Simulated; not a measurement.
# Ca2Sc2, a composed functional: a self-consistent calculation at fixed positions

Program: an electronic-structure code (development build), plane waves with its own PAW datasets. The cell is a known structure type with other elements put in, at an estimated volume. It was generated, and needn't be a real material.

## Input

Lengths are in Å, energies in eV and positions fractional. Keys for the starting density, mixing and convergence are left out.

```yaml
crystal:
  lattice:
    - [3.652851, 0.0, 0.0]
    - [0.0, 3.652851, 0.0]
    - [0.0, 0.0, 6.507975]
  atoms:
    - { symbol: Ca, position: [0.0, 0.5, 0.146] }
    - { symbol: Ca, position: [0.5, 0.0, 0.854] }
    - { symbol: Sc, position: [0.0, 0.5, 0.695] }
    - { symbol: Sc, position: [0.5, 0.0, 0.305] }
kpoints:
  mp_grid: { grid: [5, 5, 3], shift: [0.0, 0.0, 0.5] }
magnetization:
  spin_polarized: false
scf:
  occupations: { method: cold, width: 0.0201 }
  lower_state_search: "off"
hamiltonian:
  pseudopotentials: { kind: paw }
  xc: { exchange: r2scan, correlation: pbesol }
basis:
  ecutwfc: 500
```

## Result

- Free energy: -7932.5176 eV per cell, -1983.1294 eV per atom (its zero depends on the PAW datasets)
- Energy extrapolated to zero smearing: -7932.5175 eV per cell
- Valence electrons: 42
- k-points at the start of the run: 12
- Spin: not polarised

Electrons near each atom are the smooth valence density's integral over a sphere (radii in Å: Ca 1.40, Sc 1.40). The spheres may overlap, only waves up to 11 Å⁻¹ are summed, and the values aren't ionic charges.

| Atom | Electrons |
|---|---|
| Ca 1 | 8.89 |
| Ca 2 | 8.89 |
| Sc 3 | 9.62 |
| Sc 4 | 9.62 |

Long-wave Fourier components of the smooth valence density, as its integral over the cell times exp(-iG·r), in electrons:

| h k l | d, Å | Re | Im |
|---|---|---|---|
| 0 0 1 | 6.508 | 3.97 | 0.00 |
| 0 0 2 | 3.254 | -13.3 | 0.00 |
| 0 1 1 | 3.185 | 0.00 | -3.06 |
| 0 1 -1 | 3.185 | 0.00 | 3.06 |
| 1 0 1 | 3.185 | 0.00 | 3.06 |
| 1 0 -1 | 3.185 | 0.00 | -3.06 |
| 1 1 0 | 2.583 | -20.4 | 0.00 |
| 1 -1 0 | 2.583 | -20.4 | 0.00 |
| 0 1 2 | 2.430 | 0.00 | 15.5 |
| 0 1 -2 | 2.430 | 0.00 | -15.5 |
| 1 0 2 | 2.430 | 0.00 | -15.5 |
| 1 0 -2 | 2.430 | 0.00 | 15.5 |
| 1 1 1 | 2.401 | -2.01 | 0.00 |
| 1 1 -1 | 2.401 | -2.01 | 0.00 |

This state isn't known to be the ground state.
